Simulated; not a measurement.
# Bi2O7N2F2, PBE: a self-consistent calculation at fixed positions

Program: an electronic-structure code (development build), plane waves with its own PAW datasets. The cell is a known structure type with other elements put in, at an estimated volume. It was generated, and needn't be a real material.

## Input

Lengths are in Å, energies in eV and positions fractional. Keys for the starting density, mixing and convergence are left out.

```yaml
crystal:
  lattice:
    - [-5.142096, 0.0, 0.0]
    - [0.0, 0.0, 4.881131]
    - [0.0, 7.4872, 2.440566]
  atoms:
    - { symbol: Bi, position: [0.0, 0.11948, 0.75804] }
    - { symbol: Bi, position: [0.0, 0.87752, 0.24196] }
    - { symbol: O, position: [0.5, 0.2883, 0.7654] }
    - { symbol: O, position: [0.5, 0.0537, 0.2346] }
    - { symbol: O, position: [0.2881, 0.6774, 0.6252] }
    - { symbol: O, position: [0.7119, 0.3026, 0.3748] }
    - { symbol: O, position: [0.7119, 0.6774, 0.6252] }
    - { symbol: O, position: [0.2881, 0.3026, 0.3748] }
    - { symbol: "N", position: [0.5, 0.5503, 0.6754] }
    - { symbol: "N", position: [0.5, 0.2257, 0.3246] }
    - { symbol: F, position: [0.746, 0.768, 0.0] }
    - { symbol: F, position: [0.254, 0.768, 0.0] }
    - { symbol: O, position: [0.0, 0.282, 0.0] }
kpoints:
  mp_grid: { grid: [4, 4, 3], shift: [0.0, 0.5, 0.5] }
magnetization:
  spin_polarized: false
scf:
  occupations: { method: fermi_dirac, width: 0.0634 }
  lower_state_search: "off"
hamiltonian:
  pseudopotentials: { kind: paw }
  xc: pbe
basis:
  ecutwfc: 420
```

## Result

- Free energy: -31137.1443 eV per cell, -2395.1649 eV per atom (its zero depends on the PAW datasets)
- Energy extrapolated to zero smearing: -31137.1443 eV per cell
- Valence electrons: 96
- k-points at the start of the run: 18
- Spin: not polarised

Electrons near each atom are the smooth valence density's integral over a sphere (radii in Å: Bi 1.40, O 0.95, N 1.02, F 0.96). The spheres may overlap, only waves up to 11 Å⁻¹ are summed, and the values aren't ionic charges.

| Atom | Electrons |
|---|---|
| Bi 1 | 12.38 |
| Bi 2 | 12.38 |
| O 3 | 5.94 |
| O 4 | 5.94 |
| O 5 | 5.95 |
| O 6 | 5.95 |
| O 7 | 5.95 |
| O 8 | 5.95 |
| N 9 | 6.70 |
| N 10 | 6.70 |
| F 11 | 6.60 |
| F 12 | 6.60 |
| O 13 | 5.46 |

Long-wave Fourier components of the smooth valence density, as its integral over the cell times exp(-iG·r), in electrons:

| h k l | d, Å | Re | Im |
|---|---|---|---|
| 0 0 1 | 7.487 | 1.83 | 0.00 |
| 1 0 0 | 5.142 | 3.98 | 0.00 |
| 0 1 1 | 4.641 | 8.55 | -2.46 |
| 0 1 0 | 4.641 | 8.55 | -2.46 |
| 1 0 1 | 4.239 | 11.7 | 0.00 |
| 1 0 -1 | 4.239 | 11.7 | 0.00 |
| 0 0 2 | 3.744 | -15.0 | 0.00 |
| 0 1 2 | 3.490 | 8.57 | 17.1 |
| 0 1 -1 | 3.490 | 8.57 | 17.1 |
| 1 1 1 | 3.445 | 12.7 | 3.53 |
| 1 -1 -1 | 3.445 | 12.7 | -3.53 |
| 1 1 0 | 3.445 | 12.7 | 3.53 |
| 1 -1 0 | 3.445 | 12.7 | -3.53 |
| 1 0 2 | 3.026 | 0.61 | 0.00 |

This state isn't known to be the ground state.
